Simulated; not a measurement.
# O4Sr2Hg2, a composed functional: a self-consistent calculation at fixed positions

Program: an electronic-structure code (development build), plane waves with its own PAW datasets. The cell is a known structure type with other elements put in, then strained and with its atoms displaced. It was generated, and needn't be a real material.

## Input

Lengths are in Å, energies in eV and positions fractional. Keys for the starting density, mixing and convergence are left out.

```yaml
crystal:
  lattice:
    - [5.456559, -0.008668, -0.031227]
    - [-0.005182, 3.272376, -0.06421]
    - [-0.041309, -0.142065, 7.286178]
  atoms:
    - { symbol: O, position: [0.250853, 0.765379, 0.874311] }
    - { symbol: O, position: [0.752719, 0.264326, 0.126002] }
    - { symbol: Sr, position: [0.264832, 0.259276, 0.114724] }
    - { symbol: Sr, position: [0.759504, 0.723502, 0.871239] }
    - { symbol: Hg, position: [0.25602, 0.274597, 0.623245] }
    - { symbol: Hg, position: [0.753763, 0.779924, 0.389621] }
    - { symbol: O, position: [0.261687, 0.752319, 0.374576] }
    - { symbol: O, position: [0.753769, 0.231516, 0.633545] }
kpoints:
  mp_grid: { grid: [4, 6, 3], shift: [0.0, 0.5, 0.5] }
magnetization:
  spin_polarized: false
scf:
  occupations: { method: fermi_dirac }
  lower_state_search: "off"
hamiltonian:
  pseudopotentials: { kind: paw }
  xc: { exchange: r2scan, correlation: pbesol }
basis:
  ecutwfc: 500
```

## Result

- Free energy: -37089.6230 eV per cell, -4636.2029 eV per atom (its zero depends on the PAW datasets)
- Energy extrapolated to zero smearing: -37089.6228 eV per cell
- Valence electrons: 84
- k-points at the start of the run: 36
- Spin: not polarised

Electrons near each atom are the smooth valence density's integral over a sphere (radii in Å: O 0.95, Sr 1.40, Hg 1.40). The spheres may overlap, only waves up to 11 Å⁻¹ are summed, and the values aren't ionic charges.

| Atom | Electrons |
|---|---|
| O 1 | 5.64 |
| O 2 | 5.61 |
| Sr 3 | 8.16 |
| Sr 4 | 8.18 |
| Hg 5 | 18.36 |
| Hg 6 | 18.36 |
| O 7 | 5.56 |
| O 8 | 5.61 |

Long-wave Fourier components of the smooth valence density, as the integral over the cell of the density times exp(-iG·r), in electrons:

| h k l | d, Å | Re | Im |
|---|---|---|---|
| 0 0 1 | 7.282 | -14.7 | 1.80 |
| 1 0 0 | 5.456 | -0.70 | 0.06 |
| 1 0 -1 | 4.391 | -11.6 | -1.37 |
| 1 0 1 | 4.343 | 12.0 | -0.70 |
| 0 0 2 | 3.641 | 2.68 | -0.17 |
| 0 1 0 | 3.271 | -0.06 | -0.12 |
| 1 0 -2 | 3.045 | 16.0 | -0.24 |
| 0 1 -1 | 3.028 | -11.8 | 1.16 |
| 1 0 2 | 3.013 | -15.9 | 1.65 |
| 0 1 1 | 2.941 | 8.60 | -3.32 |
| 1 -1 0 | 2.809 | 14.7 | 2.33 |
| 1 1 0 | 2.801 | -14.4 | 4.04 |
| 2 0 0 | 2.728 | -48.2 | 3.69 |
| 1 1 -1 | 2.649 | 10.6 | -2.97 |

This state isn't known to be the ground state.
